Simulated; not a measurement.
# CsCd2Sb2, PBE with spin-orbit coupling: a self-consistent calculation at fixed positions

Program: an electronic-structure code (development build), plane waves with its own PAW datasets. The cell is a known structure type with other elements put in, then strained and with its atoms displaced. It was generated, and needn't be a real material.

## Input

Lengths are in Å, energies in eV and positions fractional. Keys for the starting density, mixing and convergence are left out.

```yaml
crystal:
  lattice:
    - [-0.0488, 4.366018, 0.014833]
    - [4.29787, -0.0488, -0.115466]
    - [2.334826, 2.131595, -8.288455]
  atoms:
    - { symbol: Cs, position: [0.966326, 0.001046, 0.026398] }
    - { symbol: Cd, position: [0.746277, 0.210331, 0.499935] }
    - { symbol: Cd, position: [0.271421, 0.749819, 0.489485] }
    - { symbol: Sb, position: [0.265528, 0.327054, 0.269717] }
    - { symbol: Sb, position: [0.640642, 0.650263, 0.734116] }
kpoints:
  mp_grid: { grid: [4, 5, 3], shift: [0.0, 0.5, 0.0] }
magnetization:
  noncollinear: true
  spin_orbit: true
scf:
  occupations: { method: gaussian, width: 0.0117 }
hamiltonian:
  pseudopotentials: { kind: paw_fr }
  xc: pbe
basis:
  ecutwfc: 420
```

## Result

- Free energy: -35163.4092 eV per cell, -7032.6818 eV per atom (its zero depends on the PAW datasets)
- Energy extrapolated to zero smearing: -35163.4092 eV per cell
- Valence electrons: 79
- k-points at the start of the run: 31
- Spin: spinor wavefunctions, with every site's spin moment under 0.01 μB

Electrons near each atom are the smooth valence density's integral over a sphere (radii in Å: Cs 1.40, Cd 1.40, Sb 1.40). The spheres may overlap, only waves up to 11 Å⁻¹ are summed, and the values aren't ionic charges.

| Atom | Electrons |
|---|---|
| Cs 1 | 6.71 |
| Cd 2 | 18.91 |
| Cd 3 | 18.82 |
| Sb 4 | 13.24 |
| Sb 5 | 13.13 |

Long-wave Fourier components of the smooth valence density, as its integral over the cell times exp(-iG·r), in electrons:

| h k l | d, Å | Re | Im |
|---|---|---|---|
| 0 0 1 | 8.229 | -33.2 | -2.47 |
| 1 0 0 | 4.225 | -5.93 | -1.34 |
| 1 0 1 | 4.213 | -12.5 | -5.27 |
| 0 1 1 | 4.208 | -15.6 | -2.33 |
| 0 0 2 | 4.115 | 14.6 | 1.06 |
| 0 1 0 | 4.102 | -2.96 | -0.40 |
| 0 1 2 | 3.470 | 19.3 | -0.26 |
| 1 0 -1 | 3.425 | 24.8 | 6.79 |
| 1 0 2 | 3.406 | 14.2 | 2.60 |
| 0 1 -1 | 3.298 | 16.2 | 1.57 |
| 1 -1 0 | 3.095 | -6.30 | 9.64 |
| 1 1 1 | 3.027 | -8.81 | 2.83 |
| 1 -1 -1 | 2.938 | 24.0 | -5.66 |
| 1 1 2 | 2.872 | 34.6 | 5.40 |

This state isn't known to be the ground state.
